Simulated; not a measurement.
# SrBi2O6, r2SCAN: a self-consistent calculation at fixed positions

Program: an electronic-structure code (development build), plane waves with its own PAW datasets. The cell matches entry 1544910 of the Crystallography Open Database, at 0.994 times its volume per atom.

## Input

Lengths are in Å, energies in eV and positions fractional. Keys for the starting density, mixing and convergence are left out.

```yaml
crystal:
  lattice:
    - [2.764599, 4.788426, 0.0]
    - [-2.764599, 4.788426, 0.0]
    - [0.0, 0.0, 5.329012]
  atoms:
    - { symbol: Sr, position: [0.0, 0.0, 0.0] }
    - { symbol: Bi, position: [0.33333, 0.33334, 0.5] }
    - { symbol: Bi, position: [0.66667, 0.66666, 0.5] }
    - { symbol: O, position: [0.6278, 0.3722, 0.2764] }
    - { symbol: O, position: [0.0, 0.6278, 0.2764] }
    - { symbol: O, position: [0.3722, 0.0, 0.2764] }
    - { symbol: O, position: [0.0, 0.3722, 0.7236] }
    - { symbol: O, position: [0.3722, 0.6278, 0.7236] }
    - { symbol: O, position: [0.6278, 0.0, 0.7236] }
kpoints:
  mp_grid: { grid: [4, 4, 4], shift: [0.0, 0.0, 0.5] }
magnetization:
  spin_polarized: false
scf:
  occupations: { method: cold, width: 0.2327 }
  lower_state_search: "off"
hamiltonian:
  pseudopotentials: { kind: paw }
  xc: r2scan
basis:
  ecutwfc: 500
```

## Result

- Free energy: -31786.5263 eV per cell, -3531.8363 eV per atom (its zero depends on the PAW datasets)
- Energy extrapolated to zero smearing: -31786.5263 eV per cell
- Valence electrons: 76
- k-points at the start of the run: 10
- Spin: not polarised

Electrons near each atom are the smooth valence density's integral over a sphere (radii in Å: Sr 1.40, Bi 1.40, O 0.95). The spheres may overlap, only waves up to 11 Å⁻¹ are summed, and the values aren't ionic charges.

| Atom | Electrons |
|---|---|
| Sr 1 | 8.02 |
| Bi 2 | 13.11 |
| Bi 3 | 13.11 |
| O 4 | 5.69 |
| O 5 | 5.69 |
| O 6 | 5.69 |
| O 7 | 5.69 |
| O 8 | 5.69 |
| O 9 | 5.69 |

Long-wave Fourier components of the smooth valence density, as its integral over the cell times exp(-iG·r), in electrons:

| h k l | d, Å | Re | Im |
|---|---|---|---|
| 0 0 1 | 5.329 | -21.3 | 0.00 |
| 0 1 0 | 4.788 | -8.29 | 0.00 |
| 1 1 0 | 4.788 | -8.29 | 0.00 |
| 1 0 0 | 4.788 | -8.29 | 0.00 |
| 0 1 1 | 3.562 | 15.2 | 0.00 |
| 0 1 -1 | 3.562 | 15.2 | 0.00 |
| 1 1 1 | 3.562 | 15.2 | 0.00 |
| 1 1 -1 | 3.562 | 15.2 | 0.00 |
| 1 0 1 | 3.562 | 15.2 | 0.00 |
| 1 0 -1 | 3.562 | 15.2 | 0.00 |
| 1 2 0 | 2.765 | 6.27 | 0.00 |
| 1 -1 0 | 2.765 | 6.27 | 0.00 |
| 2 1 0 | 2.765 | 6.27 | 0.00 |
| 0 0 2 | 2.664 | -5.61 | 0.00 |

This state isn't known to be the ground state.
